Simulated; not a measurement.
# C2Br2Pt, r2SCAN: a self-consistent calculation at fixed positions

Program: an electronic-structure code (development build), plane waves with its own PAW datasets. The cell is a known structure type with other elements put in, at an estimated volume. It was generated, and needn't be a real material.

## Input

Lengths are in Å, energies in eV and positions fractional. Keys for the starting density, mixing and convergence are left out.

```yaml
crystal:
  lattice:
    - [5.119155, 0.0, 0.0]
    - [-2.559578, 4.433319, 0.0]
    - [0.0, 0.0, 4.75482]
  atoms:
    - { symbol: C, position: [0.0, 0.0, 0.3795] }
    - { symbol: C, position: [0.0, 0.0, 0.6205] }
    - { symbol: Br, position: [0.3333, 0.6667, 0.2683] }
    - { symbol: Br, position: [0.6667, 0.3333, 0.7317] }
    - { symbol: Pt, position: [0.0, 0.0, 0.0] }
kpoints:
  mp_grid: { grid: [4, 4, 4], shift: [0.0, 0.0, 0.5] }
magnetization:
  spin_polarized: false
scf:
  occupations: { method: fermi_dirac, width: 0.1287 }
  lower_state_search: "off"
hamiltonian:
  pseudopotentials: { kind: paw }
  xc: r2scan
basis:
  ecutwfc: 500
```

## Result

- Free energy: -18618.9121 eV per cell, -3723.7824 eV per atom (its zero depends on the PAW datasets)
- Energy extrapolated to zero smearing: -18618.7870 eV per cell
- Valence electrons: 40
- k-points at the start of the run: 20
- Spin: not polarised

Electrons near each atom are the smooth valence density's integral over a sphere (radii in Å: C 1.06, Br 1.40, Pt 1.40). The spheres may overlap, only waves up to 11 Å⁻¹ are summed, and the values aren't ionic charges.

| Atom | Electrons |
|---|---|
| C 1 | 4.77 |
| C 2 | 4.77 |
| Br 3 | 5.85 |
| Br 4 | 5.85 |
| Pt 5 | 17.39 |

Long-wave Fourier components of the smooth valence density, as its integral over the cell times exp(-iG·r), in electrons:

| h k l | d, Å | Re | Im |
|---|---|---|---|
| 0 0 1 | 4.755 | 8.63 | 0.00 |
| 1 -1 0 | 4.433 | 15.5 | 0.00 |
| 1 0 0 | 4.433 | 15.5 | 0.00 |
| 0 1 0 | 4.433 | 15.5 | 0.00 |
| 1 -1 1 | 3.243 | 13.7 | 0.00 |
| 1 -1 -1 | 3.243 | 2.72 | 0.00 |
| 1 0 1 | 3.243 | 2.72 | 0.00 |
| 1 0 -1 | 3.243 | 13.7 | 0.00 |
| 0 1 1 | 3.243 | 13.7 | 0.00 |
| 0 1 -1 | 3.243 | 2.72 | 0.00 |
| 2 -1 0 | 2.560 | 17.0 | 0.00 |
| 1 -2 0 | 2.560 | 17.0 | 0.00 |
| 1 1 0 | 2.560 | 17.0 | 0.00 |
| 0 0 2 | 2.377 | 5.45 | 0.00 |

This state isn't known to be the ground state.
